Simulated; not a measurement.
# NbO6Ba2Tb, r2SCAN: a self-consistent calculation at fixed positions

Program: an electronic-structure code (development build), plane waves with its own PAW datasets. The cell matches entry 1528501 of the Crystallography Open Database, at 0.985 times its volume per atom.

## Input

Lengths are in Å, energies in eV and positions fractional. Keys for the starting density, mixing and convergence are left out.

```yaml
crystal:
  lattice:
    - [0.0, 5.954048, 0.0]
    - [5.954048, 0.0, 0.0]
    - [2.977024, 2.977024, -4.219445]
  atoms:
    - { symbol: Nb, position: [0.5, 0.5, 0.0] }
    - { symbol: O, position: [0.292, 0.242, 0.0] }
    - { symbol: O, position: [0.242, 0.708, 0.0] }
    - { symbol: O, position: [0.708, 0.758, 0.0] }
    - { symbol: O, position: [0.758, 0.292, 0.0] }
    - { symbol: Ba, position: [0.75, 0.25, 0.5] }
    - { symbol: Ba, position: [0.25, 0.75, 0.5] }
    - { symbol: O, position: [0.271, 0.271, 0.458] }
    - { symbol: O, position: [0.729, 0.729, 0.542] }
    - { symbol: Tb, position: [0.0, 0.0, 0.0] }
kpoints:
  mp_grid: { grid: [4, 4, 4], shift: [0.0, 0.0, 0.0] }
magnetization:
  spin_polarized: false
scf:
  occupations: { method: fermi_dirac }
  lower_state_search: standard
hamiltonian:
  pseudopotentials: { kind: paw }
  xc: r2scan
basis:
  ecutwfc: 500
```

## Result

- Free energy: -29872.9077 eV per cell, -2987.2908 eV per atom (its zero depends on the PAW datasets)
- Energy extrapolated to zero smearing: -29872.9075 eV per cell
- Valence electrons: 88
- k-points at the start of the run: 36 (the crystal's symmetry wasn't imposed)
- Spin: not polarised

Electrons near each atom are the smooth valence density's integral over a sphere (radii in Å: Nb 1.40, O 0.95, Ba 1.40, Tb 1.40). The spheres may overlap, only waves up to 11 Å⁻¹ are summed, and the values aren't ionic charges.

| Atom | Electrons |
|---|---|
| Nb 1 | 12.27 |
| O 2 | 5.77 |
| O 3 | 5.77 |
| O 4 | 5.77 |
| O 5 | 5.77 |
| Ba 6 | 7.36 |
| Ba 7 | 7.36 |
| O 8 | 5.78 |
| O 9 | 5.78 |
| Tb 10 | 16.98 |

Long-wave Fourier components of the smooth valence density, as the integral over the cell of the density times exp(-iG·r), in electrons:

| h k l | d, Å | Re | Im |
|---|---|---|---|
| 0 1 0 | 4.865 | 1.77 | 0.00 |
| 0 1 1 | 4.865 | 1.77 | 0.00 |
| 1 0 0 | 4.865 | 1.77 | 0.00 |
| 1 0 1 | 4.865 | 1.77 | 0.00 |
| 0 0 1 | 4.219 | 23.1 | 0.00 |
| 1 1 1 | 4.210 | 22.4 | 0.00 |
| 1 -1 0 | 4.210 | 22.4 | 0.00 |
| 1 1 0 | 2.980 | 15.8 | 0.00 |
| 1 1 2 | 2.980 | 15.8 | 0.00 |
| 1 -1 1 | 2.980 | 15.8 | 0.00 |
| 1 -1 -1 | 2.980 | 15.8 | 0.00 |
| 0 2 1 | 2.977 | 17.0 | 0.00 |
| 2 0 1 | 2.977 | 17.0 | 0.00 |
| 0 1 2 | 2.543 | 6.08 | 0.00 |

This state isn't known to be the ground state. Spin polarisation was switched off, and a magnetic state may lie much lower.
